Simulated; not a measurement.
# Ca4S2, a composed functional: a self-consistent calculation at fixed positions

Program: an electronic-structure code (development build), plane waves with its own PAW datasets. The cell is a known structure type with other elements put in, then strained and with its atoms displaced. It was generated, and needn't be a real material.

## Input

Lengths are in Å, energies in eV and positions fractional. Keys for the starting density, mixing and convergence are left out.

```yaml
crystal:
  lattice:
    - [0.046196, 4.581334, 0.027652]
    - [4.665975, 0.046196, 0.003806]
    - [2.34969, 2.2673, -7.751789]
  atoms:
    - { symbol: Ca, position: [0.488887, 0.004841, 0.01255] }
    - { symbol: Ca, position: [0.008272, 0.496708, 0.999608] }
    - { symbol: Ca, position: [0.301206, 0.322578, 0.348501] }
    - { symbol: Ca, position: [0.696604, 0.649488, 0.658842] }
    - { symbol: S, position: [0.134455, 0.165214, 0.726944] }
    - { symbol: S, position: [0.891623, 0.886342, 0.254254] }
kpoints:
  mp_grid: { grid: [4, 4, 3], shift: [0.0, 0.0, 0.0] }
magnetization:
  spin_polarized: false
scf:
  occupations: { method: fermi_dirac }
  lower_state_search: "off"
hamiltonian:
  pseudopotentials: { kind: paw }
  xc: { exchange: slater, correlation: vwn5 }
basis:
  ecutwfc: 420
```

## Result

- Free energy: -8836.6906 eV per cell, -1472.7818 eV per atom (its zero depends on the PAW datasets)
- Energy extrapolated to zero smearing: -8836.5857 eV per cell
- Valence electrons: 52
- k-points at the start of the run: 26
- Spin: not polarised

Electrons near each atom are the smooth valence density's integral over a sphere (radii in Å: Ca 1.40, S 1.32). The spheres may overlap, only waves up to 11 Å⁻¹ are summed, and the values aren't ionic charges.

| Atom | Electrons |
|---|---|
| Ca 1 | 8.53 |
| Ca 2 | 8.53 |
| Ca 3 | 8.40 |
| Ca 4 | 8.39 |
| S 5 | 5.19 |
| S 6 | 5.21 |

Long-wave Fourier components of the smooth valence density, as its integral over the cell times exp(-iG·r), in electrons:

| h k l | d, Å | Re | Im |
|---|---|---|---|
| 0 0 1 | 7.767 | 7.02 | -0.50 |
| 0 1 0 | 4.470 | -2.39 | -1.94 |
| 0 1 1 | 4.466 | -0.34 | -1.97 |
| 1 0 0 | 4.408 | 1.17 | -1.42 |
| 1 0 1 | 4.379 | -3.70 | -0.26 |
| 0 0 2 | 3.884 | 1.21 | -1.72 |
| 0 1 -1 | 3.469 | 6.88 | 2.79 |
| 0 1 2 | 3.463 | 6.96 | -0.60 |
| 1 0 -1 | 3.451 | 6.98 | -0.21 |
| 1 0 2 | 3.410 | 6.71 | -0.43 |
| 1 1 1 | 3.301 | 6.13 | 0.10 |
| 1 -1 0 | 3.236 | 5.83 | -0.61 |
| 1 1 0 | 3.049 | -18.8 | -0.66 |
| 1 1 2 | 3.028 | -17.0 | 0.60 |

This state isn't known to be the ground state.
